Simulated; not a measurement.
# Ba2H6Bi2, PBE: a self-consistent calculation at fixed positions

Program: an electronic-structure code (development build), plane waves with its own PAW datasets. The cell is a known structure type with other elements put in, at an estimated volume. It was generated, and needn't be a real material.

## Input

Lengths are in Å, energies in eV and positions fractional. Keys for the starting density, mixing and convergence are left out.

```yaml
crystal:
  lattice:
    - [3.0346, 3.03157, 4.282515]
    - [3.0346, -3.03157, 4.282515]
    - [3.077947, 3.03157, -4.282515]
  atoms:
    - { symbol: Ba, position: [0.2506, 0.5085, 0.2579] }
    - { symbol: Ba, position: [0.7494, 0.4915, 0.7421] }
    - { symbol: H, position: [0.2602, 0.0698, 0.8096] }
    - { symbol: H, position: [0.7398, 0.9302, 0.1904] }
    - { symbol: Bi, position: [0.0, 0.0, 0.0] }
    - { symbol: H, position: [0.2165, 0.0063, 0.298] }
    - { symbol: H, position: [0.2917, 0.4855, 0.702] }
    - { symbol: H, position: [0.7835, 0.9937, 0.702] }
    - { symbol: H, position: [0.7083, 0.5145, 0.298] }
    - { symbol: Bi, position: [0.5, 0.0, 0.5] }
kpoints:
  mp_grid: { grid: [4, 4, 4], shift: [0.0, 0.0, 0.0] }
magnetization:
  spin_polarized: false
scf:
  occupations: { method: gaussian, width: 0.0339 }
  lower_state_search: "off"
hamiltonian:
  pseudopotentials: { kind: paw }
  xc: pbe
basis:
  ecutwfc: 420
```

## Result

- Free energy: -36785.8247 eV per cell, -3678.5825 eV per atom (its zero depends on the PAW datasets)
- Energy extrapolated to zero smearing: -36785.8226 eV per cell
- Valence electrons: 56
- k-points at the start of the run: 24
- Spin: not polarised

Electrons near each atom are the smooth valence density's integral over a sphere (radii in Å: Ba 1.40, H 0.66, Bi 1.40). The spheres may overlap, only waves up to 11 Å⁻¹ are summed, and the values aren't ionic charges.

| Atom | Electrons |
|---|---|
| Ba 1 | 7.41 |
| Ba 2 | 7.41 |
| H 3 | 0.62 |
| H 4 | 0.62 |
| Bi 5 | 12.94 |
| H 6 | 0.62 |
| H 7 | 0.62 |
| H 8 | 0.62 |
| H 9 | 0.62 |
| Bi 10 | 13.01 |

Long-wave Fourier components of the smooth valence density, as its integral over the cell times exp(-iG·r), in electrons:

| h k l | d, Å | Re | Im |
|---|---|---|---|
| 0 0 1 | 4.987 | -1.03 | 0.00 |
| 1 1 0 | 4.963 | 0.55 | 0.00 |
| 0 1 -1 | 4.949 | -0.20 | 0.00 |
| 1 0 0 | 4.949 | -0.20 | 0.00 |
| 0 1 0 | 4.305 | 11.8 | 0.00 |
| 1 0 1 | 4.305 | 11.8 | 0.00 |
| 1 1 -1 | 4.282 | 11.5 | 0.00 |
| 1 1 1 | 3.056 | 21.2 | 0.00 |
| 0 1 -2 | 3.041 | 21.7 | 0.00 |
| 1 0 -1 | 3.041 | 21.7 | 0.00 |
| 1 -1 1 | 3.032 | 21.5 | 0.00 |
| 1 2 -1 | 3.031 | 21.7 | 0.00 |
| 2 1 0 | 3.031 | 21.7 | 0.00 |
| 0 1 1 | 2.604 | 1.53 | 0.00 |

This state isn't known to be the ground state.
